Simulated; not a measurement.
# Ge4Ba4Pt4, a composed functional: a self-consistent calculation at fixed positions

Program: an electronic-structure code (development build), plane waves with its own PAW datasets. The cell is strained, with displaced atoms. It was generated, and needn't be a real material.

## Input

Lengths are in Å, energies in eV and positions fractional. Keys for the starting density, mixing and convergence are left out.

```yaml
crystal:
  lattice:
    - [6.530608, 0.01208, -0.027452]
    - [0.01208, 6.578409, 0.001437]
    - [-0.027452, 0.001437, 6.495608]
  atoms:
    - { symbol: Ge, position: [0.862546, 0.851973, 0.801063] }
    - { symbol: Ge, position: [0.638293, 0.10737, 0.344645] }
    - { symbol: Ge, position: [0.343058, 0.658, 0.180593] }
    - { symbol: Ge, position: [0.133072, 0.292145, 0.670073] }
    - { symbol: Ba, position: [0.123226, 0.140387, 0.161042] }
    - { symbol: Ba, position: [0.359214, 0.851982, 0.622398] }
    - { symbol: Ba, position: [0.641317, 0.322154, 0.916741] }
    - { symbol: Ba, position: [0.856242, 0.680258, 0.310415] }
    - { symbol: Pt, position: [0.394658, 0.393299, 0.413325] }
    - { symbol: Pt, position: [0.100878, 0.576366, 0.913199] }
    - { symbol: Pt, position: [0.922662, 0.068302, 0.610186] }
    - { symbol: Pt, position: [0.603343, 0.920873, 0.084027] }
kpoints:
  mp_grid: { grid: [3, 3, 3], shift: [0.5, 0.0, 0.5] }
magnetization:
  spin_polarized: false
scf:
  occupations: { method: fermi_dirac }
  lower_state_search: "off"
hamiltonian:
  pseudopotentials: { kind: paw }
  xc: { exchange: r2scan, correlation: pbe }
basis:
  ecutwfc: 500
```

## Result

- Free energy: -91208.9097 eV per cell, -7600.7425 eV per atom (its zero depends on the PAW datasets)
- Energy extrapolated to zero smearing: -91208.8590 eV per cell
- Valence electrons: 168
- k-points at the start of the run: 14
- Spin: not polarised

Electrons near each atom are the smooth valence density's integral over a sphere (radii in Å: Ge 1.40, Ba 1.40, Pt 1.40). The spheres may overlap, only waves up to 11 Å⁻¹ are summed, and the values aren't ionic charges.

| Atom | Electrons |
|---|---|
| Ge 1 | 14.31 |
| Ge 2 | 13.76 |
| Ge 3 | 13.43 |
| Ge 4 | 13.86 |
| Ba 5 | 7.47 |
| Ba 6 | 7.47 |
| Ba 7 | 7.47 |
| Ba 8 | 7.52 |
| Pt 9 | 17.20 |
| Pt 10 | 17.19 |
| Pt 11 | 18.06 |
| Pt 12 | 17.55 |

Long-wave Fourier components of the smooth valence density, as its integral over the cell times exp(-iG·r), in electrons:

| h k l | d, Å | Re | Im |
|---|---|---|---|
| 0 1 0 | 6.578 | 12.0 | -0.66 |
| 1 0 0 | 6.530 | 3.77 | -2.23 |
| 0 0 1 | 6.495 | -0.02 | -1.15 |
| 1 1 0 | 4.643 | -3.53 | 38.9 |
| 1 -1 0 | 4.626 | 5.04 | 39.0 |
| 1 0 -1 | 4.625 | 1.07 | -36.7 |
| 0 1 1 | 4.623 | -2.98 | 31.8 |
| 0 1 -1 | 4.621 | -10.0 | 24.4 |
| 1 0 1 | 4.586 | -0.17 | 44.5 |
| 1 1 -1 | 3.788 | -19.2 | 3.62 |
| 1 -1 -1 | 3.779 | -24.9 | -11.6 |
| 1 1 1 | 3.767 | -11.2 | -1.03 |
| 1 -1 1 | 3.757 | -24.3 | 12.6 |
| 0 2 0 | 3.289 | 3.20 | -1.58 |

This state isn't known to be the ground state.
